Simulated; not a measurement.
# Cu2F6K2, PBE +U: a self-consistent calculation at fixed positions

Program: an electronic-structure code (development build), plane waves with its own PAW datasets. The cell is a known structure type with other elements put in, at an estimated volume. It was generated, and needn't be a real material.

## Input

Lengths are in Å, energies in eV and positions fractional. Keys for the starting density, mixing and convergence are left out.

```yaml
crystal:
  lattice:
    - [0.0, 4.05222991, 4.05222991]
    - [4.05222991, 0.0, 4.05222991]
    - [4.05222991, 4.05222991, 0.0]
  symmetry: { detect: false, time_reversal: true }
  atoms:
    - { symbol: Cu, position: [0.0, 0.0, 0.0], spin: 1.0 }
    - { symbol: Cu, position: [0.5, 0.5, 0.5], spin: -1.0 }
    - { symbol: F, position: [0.75, 0.25, 0.25] }
    - { symbol: F, position: [0.25, 0.75, 0.75] }
    - { symbol: F, position: [0.25, 0.75, 0.25] }
    - { symbol: F, position: [0.75, 0.25, 0.75] }
    - { symbol: F, position: [0.25, 0.25, 0.75] }
    - { symbol: F, position: [0.75, 0.75, 0.25] }
    - { symbol: K, position: [0.25, 0.25, 0.25] }
    - { symbol: K, position: [0.75, 0.75, 0.75] }
kpoints:
  mp_grid: { grid: [4, 4, 4], shift: [0.0, 0.0, 0.0] }
magnetization:
  spin_polarized: true
scf:
  occupations: { method: fermi_dirac }
  lower_state_search: "off"
hamiltonian:
  pseudopotentials: { kind: paw }
  xc: pbe
  hubbard:
    projectors: all-electron-ortho-atomic
    sites: [{ l: d, u_eff: 4.99, site: 0 }, { l: d, u_eff: 4.99, site: 1 }]
basis:
  ecutwfc: 420
```

## Result

- Free energy: -21178.3537 eV per cell, -2117.8354 eV per atom (its zero depends on the PAW datasets)
- Energy extrapolated to zero smearing: -21178.3535 eV per cell
- Valence electrons: 98
- k-points at the start of the run: 36
- Spin: collinear
- Total spin moment of the cell: about 0.0 μB

Electrons near each atom are the smooth valence density's integral over a sphere (radii in Å: Cu 1.40, F 0.96, K 1.40). The spheres may overlap, only waves up to 11 Å⁻¹ are summed, and the values aren't ionic charges. The spin moments are the program's own, from other spheres that don't overlap.

| Atom | Electrons | Spin moment, μB |
|---|---|---|
| Cu 1 | 18.64 | 0.76 |
| Cu 2 | 18.64 | -0.76 |
| F 3 | 6.72 | 0.00 |
| F 4 | 6.72 | 0.00 |
| F 5 | 6.72 | 0.05 |
| F 6 | 6.72 | 0.05 |
| F 7 | 6.72 | -0.05 |
| F 8 | 6.72 | -0.05 |
| K 9 | 7.86 | 0.00 |
| K 10 | 7.86 | 0.00 |

Long-wave Fourier components of the smooth valence density, as the integral over the cell of the density times exp(-iG·r), in electrons:

| h k l | d, Å | Re | Im |
|---|---|---|---|
| 0 1 1 | 4.052 | 31.6 | 0.00 |
| 1 0 1 | 4.052 | 31.7 | 0.00 |
| 1 1 0 | 4.052 | 31.7 | 0.00 |
| 0 1 -1 | 2.865 | 27.1 | 0.00 |
| 1 0 -1 | 2.865 | 27.1 | 0.00 |
| 1 1 2 | 2.865 | 27.1 | 0.00 |
| 1 -1 0 | 2.865 | 27.1 | 0.00 |
| 1 2 1 | 2.865 | 27.1 | 0.00 |
| 2 1 1 | 2.865 | 27.1 | 0.00 |
| 1 0 2 | 2.444 | 0.08 | 0.00 |
| 1 1 -1 | 2.444 | -0.09 | 0.00 |
| 1 2 0 | 2.444 | -0.09 | 0.00 |
| 1 -1 1 | 2.444 | 0.08 | 0.00 |
| 2 0 1 | 2.444 | 0.08 | 0.00 |

This state isn't known to be the ground state.
